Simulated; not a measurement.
# Y2H4, PBE: a self-consistent calculation at fixed positions

Program: an electronic-structure code (development build), plane waves with its own PAW datasets. The cell is a known structure type with other elements put in, at an estimated volume. It was generated, and needn't be a real material.

## Input

Lengths are in Å, energies in eV and positions fractional. Keys for the starting density, mixing and convergence are left out.

```yaml
crystal:
  lattice:
    - [0.0, 3.439335, 3.439335]
    - [3.439335, 0.0, 3.439335]
    - [3.439335, 3.439335, 0.0]
  atoms:
    - { symbol: "Y", position: [0.0, 0.0, 0.0] }
    - { symbol: "Y", position: [0.25, 0.25, 0.25] }
    - { symbol: H, position: [0.625, 0.625, 0.625] }
    - { symbol: H, position: [0.125, 0.625, 0.625] }
    - { symbol: H, position: [0.625, 0.625, 0.125] }
    - { symbol: H, position: [0.625, 0.125, 0.625] }
kpoints:
  mp_grid: { grid: [5, 5, 5], shift: [0.0, 0.0, 0.0] }
magnetization:
  spin_polarized: false
scf:
  occupations: { method: fermi_dirac, width: 0.0484 }
  lower_state_search: "off"
hamiltonian:
  pseudopotentials: { kind: paw }
  xc: pbe
basis:
  ecutwfc: 420
```

## Result

- Free energy: -7756.7020 eV per cell, -1292.7837 eV per atom (its zero depends on the PAW datasets)
- Energy extrapolated to zero smearing: -7756.6719 eV per cell
- Valence electrons: 26
- k-points at the start of the run: 10
- Spin: not polarised

Electrons near each atom are the smooth valence density's integral over a sphere (radii in Å: Y 1.40, H 0.66). The spheres may overlap, only waves up to 11 Å⁻¹ are summed, and the values aren't ionic charges.

| Atom | Electrons |
|---|---|
| Y 1 | 8.94 |
| Y 2 | 8.94 |
| H 3 | 0.53 |
| H 4 | 0.53 |
| H 5 | 0.53 |
| H 6 | 0.53 |

Long-wave Fourier components of the smooth valence density, as the integral over the cell of the density times exp(-iG·r), in electrons:

| h k l | d, Å | Re | Im |
|---|---|---|---|
| 0 0 1 | 3.971 | 5.61 | -5.61 |
| 0 1 0 | 3.971 | 5.61 | -5.61 |
| 1 0 0 | 3.971 | 5.61 | -5.61 |
| 1 1 1 | 3.971 | 5.61 | 5.61 |
| 0 1 -1 | 2.432 | 7.97 | 0.00 |
| 1 0 -1 | 2.432 | 7.97 | 0.00 |
| 1 1 2 | 2.432 | 7.97 | 0.00 |
| 1 2 1 | 2.432 | 7.97 | 0.00 |
| 1 -1 0 | 2.432 | 7.97 | 0.00 |
| 2 1 1 | 2.432 | 7.97 | 0.00 |
| 0 1 2 | 2.074 | 3.66 | 3.66 |
| 0 2 1 | 2.074 | 3.66 | 3.66 |
| 1 0 2 | 2.074 | 3.66 | 3.66 |
| 1 1 -1 | 2.074 | 3.66 | -3.66 |

This state isn't known to be the ground state.
